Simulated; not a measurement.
# TiFeO2, r2SCANh: a self-consistent calculation at fixed positions

Program: an electronic-structure code (development build), plane waves with its own PAW datasets. The cell is a known structure type with other elements put in, at an estimated volume. It was generated, and needn't be a real material.

## Input

Lengths are in Å, energies in eV and positions fractional. Keys for the starting density, mixing and convergence are left out.

```yaml
crystal:
  lattice:
    - [0.700851, -2.842634, 0.0]
    - [0.700851, -1.334917, -2.509696]
    - [5.414417, 2.842634, 0.0]
  atoms:
    - { symbol: Ti, position: [0.0, 0.0, 0.0], spin: 1.0 }
    - { symbol: Fe, position: [0.0, 0.5, 0.5], spin: -4.0 }
    - { symbol: O, position: [0.222, 0.889, 0.333] }
    - { symbol: O, position: [0.778, 0.111, 0.667] }
kpoints:
  mp_grid: { grid: [7, 7, 3], shift: [0, 0, 0] }
magnetization:
  spin_polarized: true
scf:
  occupations: { method: methfessel_paxton, width: 0.0214 }
hamiltonian:
  pseudopotentials: { kind: paw }
  xc: r2scanh
basis:
  ecutwfc: 500
```

## Result

- Free energy: -8126.8307 eV per cell, -2031.7077 eV per atom (its zero depends on the PAW datasets)
- Energy extrapolated to zero smearing: -8126.8307 eV per cell
- Valence electrons: 40
- k-points at the start of the run: 44
- Spin: collinear
- Total spin moment of the cell: about -3.8 μB

Electrons near each atom are the smooth valence density's integral over a sphere (radii in Å: Ti 1.40, Fe 1.40, O 0.95). The spheres may overlap, only waves up to 11 Å⁻¹ are summed, and the values aren't ionic charges. The spin moments are the program's own, from other spheres that don't overlap.

| Atom | Electrons | Spin moment, μB |
|---|---|---|
| Ti 1 | 11.22 | 0.37 |
| Fe 2 | 16.39 | -3.80 |
| O 3 | 5.89 | -0.23 |
| O 4 | 5.89 | -0.23 |

Long-wave Fourier components of the smooth valence density, as its integral over the cell times exp(-iG·r), in electrons:

| h k l | d, Å | Re | Im |
|---|---|---|---|
| 0 0 1 | 5.877 | -9.58 | 0.00 |
| 0 0 2 | 2.938 | 13.9 | 0.00 |
| 0 1 0 | 2.510 | 2.13 | 0.00 |
| 1 0 -1 | 2.510 | 2.13 | 0.00 |
| 1 1 0 | 2.510 | 2.13 | 0.00 |
| 1 0 0 | 2.437 | 17.2 | 0.00 |
| 0 1 1 | 2.437 | 17.2 | 0.00 |
| 1 1 -1 | 2.437 | 17.2 | 0.00 |
| 1 1 1 | 2.198 | 7.96 | 0.00 |
| 0 1 -1 | 2.198 | 7.96 | 0.00 |
| 1 0 -2 | 2.198 | 7.96 | 0.00 |
| 0 1 2 | 2.059 | -9.69 | 0.00 |
| 1 1 -2 | 2.059 | -9.68 | 0.00 |
| 1 0 1 | 2.059 | -9.69 | 0.00 |

This state isn't known to be the ground state. A hybrid can settle in a wrong state on a partly filled d or f shell, so these values are doubtful.
